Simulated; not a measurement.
# VSr, a composed functional: a self-consistent calculation at fixed positions

Program: an electronic-structure code (development build), plane waves with its own PAW datasets. The cell is a known structure type with other elements put in, then strained and with its atoms displaced. It was generated, and needn't be a real material.

## Input

Lengths are in Å, energies in eV and positions fractional. Keys for the starting density, mixing and convergence are left out.

```yaml
crystal:
  lattice:
    - [3.46312, 0.006877, -0.004221]
    - [0.006877, 3.642672, 0.010176]
    - [-0.004221, 0.010176, 3.500403]
  atoms:
    - { symbol: V, position: [0.006128, 0.009462, 0.010816], spin: 2.0 }
    - { symbol: Sr, position: [0.505219, 0.52651, 0.49883], spin: 0.0 }
kpoints:
  mp_grid: { grid: [3, 3, 3], shift: [0, 0, 0] }
magnetization:
  spin_polarized: true
scf:
  occupations: { method: fermi_dirac }
hamiltonian:
  pseudopotentials: { kind: paw }
  xc: { preset: r2scan0, exx: 0.086 }
basis:
  ecutwfc: 500
```

## Result

The hybrid ran on the mesh above. Its free energy and density were then corrected to a 5×5×5 mesh, by adding the change that an r2SCAN run showed between the two meshes.

- Free energy: -6469.1447 eV per cell, -3234.5724 eV per atom (its zero depends on the PAW datasets)
- Valence electrons: 23
- k-points at the start of the run: 14
- Spin: collinear
- Total spin moment of the cell: about 4.5 μB

Electrons near each atom are the smooth valence density's integral over a sphere (radii in Å: V 1.40, Sr 1.40). The spheres may overlap, only waves up to 11 Å⁻¹ are summed, and the values aren't ionic charges. The spin moments are the program's own, from other spheres that don't overlap.

| Atom | Electrons | Spin moment, μB |
|---|---|---|
| V 1 | 12.03 | 3.39 |
| Sr 2 | 8.32 | 0.33 |

Long-wave Fourier components of the smooth valence density, as its integral over the cell times exp(-iG·r), in electrons:

| h k l | d, Å | Re | Im |
|---|---|---|---|
| 0 1 0 | 3.643 | 3.84 | 0.37 |
| 0 0 1 | 3.500 | 3.80 | -0.67 |
| 1 0 0 | 3.463 | 3.81 | -0.18 |
| 0 1 1 | 2.531 | 10.9 | -1.51 |
| 0 1 -1 | 2.517 | 10.8 | -0.56 |
| 1 1 0 | 2.515 | 10.8 | -1.42 |
| 1 -1 0 | 2.505 | 10.8 | 0.63 |
| 1 0 -1 | 2.465 | 10.7 | 0.07 |
| 1 0 1 | 2.459 | 10.6 | -0.85 |
| 1 1 1 | 2.044 | 3.40 | -0.50 |
| 1 -1 -1 | 2.043 | 3.43 | 0.21 |
| 1 1 -1 | 2.040 | 3.48 | 0.34 |
| 1 -1 1 | 2.032 | 3.44 | -0.63 |
| 0 2 0 | 1.821 | 6.80 | -1.19 |

This state isn't known to be the ground state.
